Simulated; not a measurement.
# BP, Hartree-Fock: a self-consistent calculation at fixed positions

Program: an electronic-structure code (development build), plane waves with its own PAW datasets. The cell matches entry 1541726 of the Crystallography Open Database, at 1.006 times its volume per atom.

## Input

Lengths are in Å, energies in eV and positions fractional. Keys for the starting density, mixing and convergence are left out.

```yaml
crystal:
  lattice:
    - [0.0, 2.279898, 2.279898]
    - [2.279898, 0.0, 2.279898]
    - [2.279898, 2.279898, 0.0]
  atoms:
    - { symbol: B, position: [0.0, 0.0, 0.0] }
    - { symbol: P, position: [0.25, 0.25, 0.25] }
kpoints:
  mp_grid: { grid: [4, 4, 4], shift: [0, 0, 0] }
magnetization:
  spin_polarized: false
scf:
  occupations: { method: fermi_dirac }
hamiltonian:
  pseudopotentials: { kind: paw }
  xc: hf
basis:
  ecutwfc: 420
```

## Result

The hybrid ran on the mesh above. Its free energy and density were then corrected to a 7×7×7 mesh, by adding the change that a PBE run showed between the two meshes.

- Free energy: -895.3868 eV per cell, -447.6934 eV per atom (its zero depends on the PAW datasets)
- Valence electrons: 8
- k-points at the start of the run: 8
- Spin: not polarised

Electrons near each atom are the smooth valence density's integral over a sphere (radii in Å: B 1.15, P 1.39). The spheres may overlap, only waves up to 11 Å⁻¹ are summed, and the values aren't ionic charges.

| Atom | Electrons |
|---|---|
| B 1 | 3.30 |
| P 2 | 5.24 |

Long-wave Fourier components of the smooth valence density, as its integral over the cell times exp(-iG·r), in electrons:

| h k l | d, Å | Re | Im |
|---|---|---|---|
| 0 0 1 | 2.633 | 1.22 | -1.30 |
| 0 1 0 | 2.633 | 1.22 | -1.30 |
| 1 0 0 | 2.633 | 1.22 | -1.30 |
| 1 1 1 | 2.633 | 1.22 | 1.30 |
| 0 1 1 | 2.280 | 0.03 | 0.00 |
| 1 0 1 | 2.280 | 0.03 | 0.00 |
| 1 1 0 | 2.280 | 0.03 | 0.00 |
| 0 1 -1 | 1.612 | -0.03 | 0.00 |
| 1 0 -1 | 1.612 | -0.03 | 0.00 |
| 1 1 2 | 1.612 | -0.03 | 0.00 |
| 1 -1 0 | 1.612 | -0.03 | 0.00 |
| 1 2 1 | 1.612 | -0.03 | 0.00 |
| 2 1 1 | 1.612 | -0.03 | 0.00 |
| 0 1 2 | 1.375 | -0.14 | -0.30 |

This state isn't known to be the ground state.
